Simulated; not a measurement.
# Pr2Fe2Si4, PBE: a self-consistent calculation at fixed positions

Program: an electronic-structure code (development build), plane waves with its own PAW datasets. The cell is strained, with displaced atoms. It was generated, and needn't be a real material.

## Input

Lengths are in Å, energies in eV and positions fractional. Keys for the starting density, mixing and convergence are left out.

```yaml
crystal:
  lattice:
    - [4.04213, -0.048724, 0.000141]
    - [2.122243, -8.647705, 0.046084]
    - [-0.000138, 0.021689, -3.954018]
  atoms:
    - { symbol: Pr, position: [0.080286, 0.787348, 0.649125] }
    - { symbol: Pr, position: [0.889536, 0.166342, 0.190138] }
    - { symbol: Fe, position: [0.721083, 0.493771, 0.668823] }
    - { symbol: Fe, position: [0.30643, 0.472883, 0.254211] }
    - { symbol: Si, position: [0.498537, 0.040974, 0.708713] }
    - { symbol: Si, position: [0.532442, 0.919339, 0.314015] }
    - { symbol: Si, position: [0.328488, 0.350846, 0.807668] }
    - { symbol: Si, position: [0.713143, 0.631288, 0.22355] }
kpoints:
  mp_grid: { grid: [5, 2, 5], shift: [0.5, 0.5, 0.0] }
magnetization:
  spin_polarized: false
scf:
  occupations: { method: fermi_dirac }
  lower_state_search: "off"
hamiltonian:
  pseudopotentials: { kind: paw }
  xc: pbe
basis:
  ecutwfc: 420
```

## Result

- Free energy: -25373.7639 eV per cell, -3171.7205 eV per atom (its zero depends on the PAW datasets)
- Energy extrapolated to zero smearing: -25373.3644 eV per cell
- Valence electrons: 74
- k-points at the start of the run: 25
- Spin: not polarised

Electrons near each atom are the smooth valence density's integral over a sphere (radii in Å: Pr 1.40, Fe 1.40, Si 1.40). The spheres may overlap, only waves up to 11 Å⁻¹ are summed, and the values aren't ionic charges.

| Atom | Electrons |
|---|---|
| Pr 1 | 10.61 |
| Pr 2 | 10.51 |
| Fe 3 | 16.00 |
| Fe 4 | 16.11 |
| Si 5 | 3.97 |
| Si 6 | 4.13 |
| Si 7 | 3.84 |
| Si 8 | 3.75 |

Long-wave Fourier components of the smooth valence density, as its integral over the cell times exp(-iG·r), in electrons:

| h k l | d, Å | Re | Im |
|---|---|---|---|
| 0 1 0 | 8.621 | -19.9 | -1.39 |
| 0 2 0 | 4.311 | 16.9 | 2.83 |
| 1 1 0 | 3.956 | 12.0 | 3.27 |
| 0 0 1 | 3.954 | -8.88 | -2.68 |
| 1 0 0 | 3.914 | 0.53 | 2.41 |
| 0 1 -1 | 3.609 | 14.4 | -6.51 |
| 0 1 1 | 3.579 | -4.06 | -6.69 |
| 1 2 0 | 3.344 | -5.23 | -1.83 |
| 1 -1 0 | 3.269 | 5.25 | -1.31 |
| 0 2 -1 | 2.930 | -0.70 | -1.73 |
| 0 2 1 | 2.898 | -8.28 | -5.71 |
| 0 3 0 | 2.874 | -26.9 | -10.2 |
| 1 1 -1 | 2.800 | -14.8 | 3.90 |
| 1 1 1 | 2.793 | 12.7 | 0.97 |

This state isn't known to be the ground state.
